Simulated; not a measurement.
# Ca3Zr3O9, PBE: a self-consistent calculation at fixed positions

Program: an electronic-structure code (development build), plane waves with its own PAW datasets. The cell is a slab in vacuum. It was generated, and needn't be a real material.

## Input

Lengths are in Å, energies in eV and positions fractional. Keys for the starting density, mixing and convergence are left out.

```yaml
crystal:
  lattice:
    - [3.939724, 0.0, 0.0]
    - [-0.022392, 3.991817, 0.0]
    - [0.0, 0.0, 23.887827]
  atoms:
    - { symbol: Ca, position: [0.994601, 0.996506, 0.04192] }
    - { symbol: Ca, position: [0.98175, 0.014748, 0.206654] }
    - { symbol: Ca, position: [0.965072, 0.009405, 0.373573] }
    - { symbol: Zr, position: [0.490454, 0.506455, 0.124797] }
    - { symbol: Zr, position: [0.461549, 0.501526, 0.290635] }
    - { symbol: Zr, position: [0.463328, 0.497667, 0.452757] }
    - { symbol: O, position: [0.499246, 0.496987, 0.04031] }
    - { symbol: O, position: [0.473383, 0.495604, 0.205236] }
    - { symbol: O, position: [0.463591, 0.514029, 0.372704] }
    - { symbol: O, position: [0.987839, 0.496095, 0.122984] }
    - { symbol: O, position: [0.985891, 0.498716, 0.288908] }
    - { symbol: O, position: [0.962305, 0.504765, 0.454248] }
    - { symbol: O, position: [0.488704, 0.007582, 0.124425] }
    - { symbol: O, position: [0.473046, 0.007295, 0.289219] }
    - { symbol: O, position: [0.452791, 0.009789, 0.454058] }
kpoints:
  mp_grid: { grid: [5, 5, 1], shift: [0.5, 0.5, 0.0] }
magnetization:
  spin_polarized: false
scf:
  occupations: { method: fermi_dirac }
  lower_state_search: "off"
hamiltonian:
  pseudopotentials: { kind: paw }
  xc: pbe
basis:
  ecutwfc: 420
```

## Result

- Free energy: -23129.6689 eV per cell, -1541.9779 eV per atom (its zero depends on the PAW datasets)
- Energy extrapolated to zero smearing: -23129.6689 eV per cell
- Valence electrons: 120
- k-points at the start of the run: 13
- Spin: not polarised

Electrons near each atom are the smooth valence density's integral over a sphere (radii in Å: Ca 1.40, Zr 1.40, O 0.95). The spheres may overlap, only waves up to 11 Å⁻¹ are summed, and the values aren't ionic charges.

| Atom | Electrons |
|---|---|
| Ca 1 | 8.26 |
| Ca 2 | 8.32 |
| Ca 3 | 8.33 |
| Zr 4 | 11.28 |
| Zr 5 | 11.24 |
| Zr 6 | 11.03 |
| O 7 | 5.62 |
| O 8 | 5.83 |
| O 9 | 5.85 |
| O 10 | 5.83 |
| O 11 | 5.85 |
| O 12 | 5.81 |
| O 13 | 5.81 |
| O 14 | 5.81 |
| O 15 | 5.79 |

Long-wave Fourier components of the smooth valence density, as the integral over the cell of the density times exp(-iG·r), in electrons:

| h k l | d, Å | Re | Im |
|---|---|---|---|
| 0 0 1 | 23.888 | -3.22 | -77.4 |
| 0 0 2 | 11.944 | -0.82 | 0.35 |
| 0 0 3 | 7.963 | -4.23 | -27.4 |
| 0 0 4 | 5.972 | -1.95 | 1.06 |
| 0 0 5 | 4.778 | -10.2 | -17.7 |
| 0 1 0 | 3.992 | -18.4 | -1.25 |
| 0 0 6 | 3.981 | -3.11 | 18.1 |
| 1 0 0 | 3.940 | -17.7 | -4.28 |
| 0 1 1 | 3.937 | 3.07 | 12.0 |
| 0 1 -1 | 3.937 | 5.12 | -11.8 |
| 1 0 1 | 3.887 | 0.96 | 13.6 |
| 1 0 -1 | 3.887 | 6.74 | -9.41 |
| 0 1 2 | 3.786 | -0.09 | 0.29 |
| 0 1 -2 | 3.786 | 0.41 | 0.97 |

This state isn't known to be the ground state.
